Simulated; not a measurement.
# GeRb2F6, a composed functional: a self-consistent calculation at fixed positions

Program: an electronic-structure code (development build), plane waves with its own PAW datasets. The cell is a known structure type with other elements put in, at an estimated volume. It was generated, and needn't be a real material.

## Input

Lengths are in Å, energies in eV and positions fractional. Keys for the starting density, mixing and convergence are left out.

```yaml
crystal:
  lattice:
    - [0.0, 4.417185, 4.417185]
    - [4.417185, 0.0, 4.417185]
    - [4.417185, 4.417185, 0.0]
  atoms:
    - { symbol: Ge, position: [0.0, 0.0, 0.0] }
    - { symbol: Rb, position: [0.25, 0.25, 0.25] }
    - { symbol: Rb, position: [0.75, 0.75, 0.75] }
    - { symbol: F, position: [0.8, 0.2, 0.2] }
    - { symbol: F, position: [0.2, 0.8, 0.2] }
    - { symbol: F, position: [0.2, 0.8, 0.8] }
    - { symbol: F, position: [0.8, 0.2, 0.8] }
    - { symbol: F, position: [0.2, 0.2, 0.8] }
    - { symbol: F, position: [0.8, 0.8, 0.2] }
kpoints:
  mp_grid: { grid: [4, 4, 4], shift: [0.0, 0.0, 0.0] }
magnetization:
  spin_polarized: false
scf:
  occupations: { method: fermi_dirac }
  lower_state_search: "off"
hamiltonian:
  pseudopotentials: { kind: paw }
  xc: { exchange: { b88: 0.66, pbe: 0.34 }, correlation: lyp }
basis:
  ecutwfc: 420
```

## Result

- Free energy: -15722.1269 eV per cell, -1746.9030 eV per atom (its zero depends on the PAW datasets)
- Energy extrapolated to zero smearing: -15722.1269 eV per cell
- Valence electrons: 74
- k-points at the start of the run: 8
- Spin: not polarised

Electrons near each atom are the smooth valence density's integral over a sphere (radii in Å: Ge 1.40, Rb 1.40, F 0.96). The spheres may overlap, only waves up to 11 Å⁻¹ are summed, and the values aren't ionic charges.

| Atom | Electrons |
|---|---|
| Ge 1 | 15.93 |
| Rb 2 | 7.42 |
| Rb 3 | 7.42 |
| F 4 | 6.77 |
| F 5 | 6.77 |
| F 6 | 6.77 |
| F 7 | 6.77 |
| F 8 | 6.77 |
| F 9 | 6.77 |

Long-wave Fourier components of the smooth valence density, as its integral over the cell times exp(-iG·r), in electrons:

| h k l | d, Å | Re | Im |
|---|---|---|---|
| 0 0 1 | 5.101 | 23.7 | 0.00 |
| 0 1 0 | 5.101 | 23.7 | 0.00 |
| 1 0 0 | 5.101 | 23.7 | 0.00 |
| 1 1 1 | 5.101 | 23.7 | 0.00 |
| 0 1 1 | 4.417 | 14.3 | 0.00 |
| 1 0 1 | 4.417 | 14.3 | 0.00 |
| 1 1 0 | 4.417 | 14.3 | 0.00 |
| 0 1 -1 | 3.123 | 11.4 | 0.00 |
| 1 0 -1 | 3.123 | 11.4 | 0.00 |
| 1 1 2 | 3.123 | 11.4 | 0.00 |
| 1 2 1 | 3.123 | 11.4 | 0.00 |
| 1 -1 0 | 3.123 | 11.4 | 0.00 |
| 2 1 1 | 3.123 | 11.4 | 0.00 |
| 0 1 2 | 2.664 | 6.86 | 0.00 |

This state isn't known to be the ground state.
